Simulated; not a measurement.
# PtDy2CoO5, PBE: a self-consistent calculation at fixed positions

Program: an electronic-structure code (development build), plane waves with its own PAW datasets. The cell is disordered. It was generated, and needn't be a real material.

## Input

Lengths are in Å, energies in eV and positions fractional. Keys for the starting density, mixing and convergence are left out.

```yaml
crystal:
  lattice:
    - [4.585297, -0.421344, -0.465187]
    - [0.324163, 4.422404, 0.320674]
    - [0.505922, 0.001644, 5.570305]
  atoms:
    - { symbol: Pt, position: [0.547767, 0.896806, 0.930164] }
    - { symbol: Dy, position: [0.844769, 0.520439, 0.378805] }
    - { symbol: Dy, position: [0.053544, 0.23792, 0.839213] }
    - { symbol: Co, position: [0.355831, 0.473929, 0.175668] }
    - { symbol: O, position: [0.503042, 0.201893, 0.622984] }
    - { symbol: O, position: [0.194351, 0.892498, 0.172847] }
    - { symbol: O, position: [0.848987, 0.028873, 0.211472] }
    - { symbol: O, position: [0.961436, 0.726847, 0.981442] }
    - { symbol: O, position: [0.14028, 0.95835, 0.4562] }
kpoints:
  mp_grid: { grid: [4, 4, 3], shift: [0.0, 0.0, 0.5] }
magnetization:
  spin_polarized: false
scf:
  occupations: { method: fermi_dirac }
  lower_state_search: "off"
hamiltonian:
  pseudopotentials: { kind: paw }
  xc: pbe
basis:
  ecutwfc: 420
```

## Result

- Free energy: -41678.3996 eV per cell, -4630.9333 eV per atom (its zero depends on the PAW datasets)
- Energy extrapolated to zero smearing: -41677.6681 eV per cell
- Valence electrons: 105
- k-points at the start of the run: 26
- Spin: not polarised

Electrons near each atom are the smooth valence density's integral over a sphere (radii in Å: Pt 1.40, Dy 1.40, Co 1.39, O 0.95). The spheres may overlap, only waves up to 11 Å⁻¹ are summed, and the values aren't ionic charges.

| Atom | Electrons |
|---|---|
| Pt 1 | 17.19 |
| Dy 2 | 18.11 |
| Dy 3 | 18.13 |
| Co 4 | 16.78 |
| O 5 | 5.52 |
| O 6 | 5.61 |
| O 7 | 5.59 |
| O 8 | 5.66 |
| O 9 | 5.48 |

Long-wave Fourier components of the smooth valence density, as its integral over the cell times exp(-iG·r), in electrons:

| h k l | d, Å | Re | Im |
|---|---|---|---|
| 0 0 1 | 5.576 | 17.6 | -11.6 |
| 1 0 0 | 4.626 | 9.11 | -2.71 |
| 0 1 0 | 4.431 | -2.69 | -3.87 |
| 0 1 1 | 3.610 | 23.1 | 23.8 |
| 1 0 -1 | 3.575 | -6.27 | -9.41 |
| 1 0 1 | 3.546 | -6.76 | -8.42 |
| 0 1 -1 | 3.343 | -2.82 | -13.2 |
| 1 -1 0 | 3.240 | 3.60 | 5.36 |
| 1 1 0 | 3.161 | -8.68 | -8.18 |
| 1 -1 -1 | 2.882 | 15.4 | 31.5 |
| 1 1 1 | 2.811 | 8.02 | -9.32 |
| 0 0 2 | 2.788 | -3.53 | 14.5 |
| 1 -1 1 | 2.728 | -5.22 | 21.4 |
| 1 1 -1 | 2.692 | -14.6 | 18.7 |

This state isn't known to be the ground state.
